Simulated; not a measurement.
# IrMn3N, PBE: a self-consistent calculation at fixed positions

Program: an electronic-structure code (development build), plane waves with its own PAW datasets. The cell is a slab in vacuum. It was generated, and needn't be a real material.

## Input

Lengths are in Å, energies in eV and positions fractional. Keys for the starting density, mixing and convergence are left out.

```yaml
crystal:
  lattice:
    - [5.601335, 0.0, 0.0]
    - [0.070988, 3.908977, 0.0]
    - [0.0, 0.0, 18.34500962]
  atoms:
    - { symbol: Ir, position: [0.114611, 0.994988, 0.4637566] }
    - { symbol: Mn, position: [0.866359, 0.524559, 0.53665873] }
    - { symbol: Mn, position: [0.359321, 0.505786, 0.53273428] }
    - { symbol: Mn, position: [0.62932, 0.011349, 0.46679412] }
    - { symbol: "N", position: [0.630913, 0.481552, 0.46334127] }
kpoints:
  mp_grid: { grid: [3, 5, 1], shift: [0.5, 0.0, 0.0] }
magnetization:
  spin_polarized: false
scf:
  occupations: { method: fermi_dirac }
hamiltonian:
  pseudopotentials: { kind: paw }
  xc: pbe
efield:
  axis: 3
  dipole_correction: true
basis:
  ecutwfc: 420
```

## Result

- Free energy: -24008.1183 eV per cell, -4801.6237 eV per atom (its zero depends on the PAW datasets)
- Energy extrapolated to zero smearing: -24007.9260 eV per cell
- Valence electrons: 67
- k-points at the start of the run: 8
- Spin: not polarised

Electrons near each atom are the smooth valence density's integral over a sphere (radii in Å: Ir 1.40, Mn 1.40, N 1.02). The spheres may overlap, only waves up to 11 Å⁻¹ are summed, and the values aren't ionic charges.

| Atom | Electrons |
|---|---|
| Ir 1 | 15.60 |
| Mn 2 | 14.46 |
| Mn 3 | 14.33 |
| Mn 4 | 14.74 |
| N 5 | 4.88 |

Long-wave Fourier components of the smooth valence density, as its integral over the cell times exp(-iG·r), in electrons:

| h k l | d, Å | Re | Im |
|---|---|---|---|
| 0 0 1 | 18.345 | -64.5 | -1.59 |
| 0 0 2 | 9.172 | 57.6 | 2.91 |
| 0 0 3 | 6.115 | -47.5 | -3.73 |
| 1 0 0 | 5.600 | -0.93 | 3.04 |
| 1 0 1 | 5.356 | 1.44 | -2.52 |
| 1 0 -1 | 5.356 | 0.57 | -3.38 |
| 1 0 2 | 4.780 | -2.11 | 1.80 |
| 1 0 -2 | 4.780 | -0.29 | 3.54 |
| 0 0 4 | 4.586 | 35.6 | 3.95 |
| 1 0 3 | 4.130 | 2.91 | -0.89 |
| 1 0 -3 | 4.130 | 0.01 | -3.56 |
| 0 1 0 | 3.909 | -3.38 | 1.34 |
| 0 1 1 | 3.823 | 2.63 | -10.4 |
| 0 1 -1 | 3.823 | 3.99 | 7.81 |

This state isn't known to be the ground state.
